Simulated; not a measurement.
# Ir2P2Pr, PBE: a self-consistent calculation at fixed positions

Program: an electronic-structure code (development build), plane waves with its own PAW datasets. The cell is a known structure type with other elements put in, then strained and with its atoms displaced. It was generated, and needn't be a real material.

## Input

Lengths are in Å, energies in eV and positions fractional. Keys for the starting density, mixing and convergence are left out.

```yaml
crystal:
  lattice:
    - [0.005283, 4.147847, 0.000845]
    - [4.217095, 0.005283, 0.010617]
    - [2.098437, 2.075551, -4.889383]
  atoms:
    - { symbol: Ir, position: [0.741269, 0.236674, 0.51082] }
    - { symbol: Ir, position: [0.193875, 0.791735, 0.546809] }
    - { symbol: P, position: [0.368908, 0.351097, 0.233436] }
    - { symbol: P, position: [0.617059, 0.683924, 0.720543] }
    - { symbol: Pr, position: [0.907492, 0.948816, 0.043829] }
kpoints:
  mp_grid: { grid: [5, 5, 4], shift: [0.5, 0.0, 0.5] }
magnetization:
  spin_polarized: false
scf:
  occupations: { method: fermi_dirac }
  lower_state_search: "off"
hamiltonian:
  pseudopotentials: { kind: paw }
  xc: pbe
basis:
  ecutwfc: 420
```

## Result

- Free energy: -32319.2464 eV per cell, -6463.8493 eV per atom (its zero depends on the PAW datasets)
- Energy extrapolated to zero smearing: -32319.0370 eV per cell
- Valence electrons: 57
- k-points at the start of the run: 50
- Spin: not polarised

Electrons near each atom are the smooth valence density's integral over a sphere (radii in Å: Ir 1.40, P 1.39, Pr 1.40). The spheres may overlap, only waves up to 11 Å⁻¹ are summed, and the values aren't ionic charges.

| Atom | Electrons |
|---|---|
| Ir 1 | 16.33 |
| Ir 2 | 16.43 |
| P 3 | 4.95 |
| P 4 | 5.64 |
| Pr 5 | 10.50 |

Long-wave Fourier components of the smooth valence density, as its integral over the cell times exp(-iG·r), in electrons:

| h k l | d, Å | Re | Im |
|---|---|---|---|
| 0 0 1 | 4.895 | -18.3 | 2.38 |
| 0 1 0 | 3.880 | 8.76 | 2.33 |
| 0 1 1 | 3.866 | -3.64 | 2.08 |
| 1 0 0 | 3.820 | 6.02 | 4.71 |
| 1 0 1 | 3.819 | 2.75 | 1.63 |
| 1 1 1 | 2.961 | -11.8 | 4.79 |
| 1 -1 0 | 2.953 | -9.37 | -3.48 |
| 0 1 -1 | 2.587 | 4.62 | 1.79 |
| 0 1 2 | 2.575 | 11.4 | -3.63 |
| 1 0 -1 | 2.565 | 0.43 | 1.42 |
| 1 0 2 | 2.564 | 4.69 | 0.92 |
| 1 1 0 | 2.538 | 18.4 | 5.29 |
| 1 -1 1 | 2.533 | 19.6 | 1.50 |
| 1 1 2 | 2.529 | 19.6 | -2.35 |

This state isn't known to be the ground state.
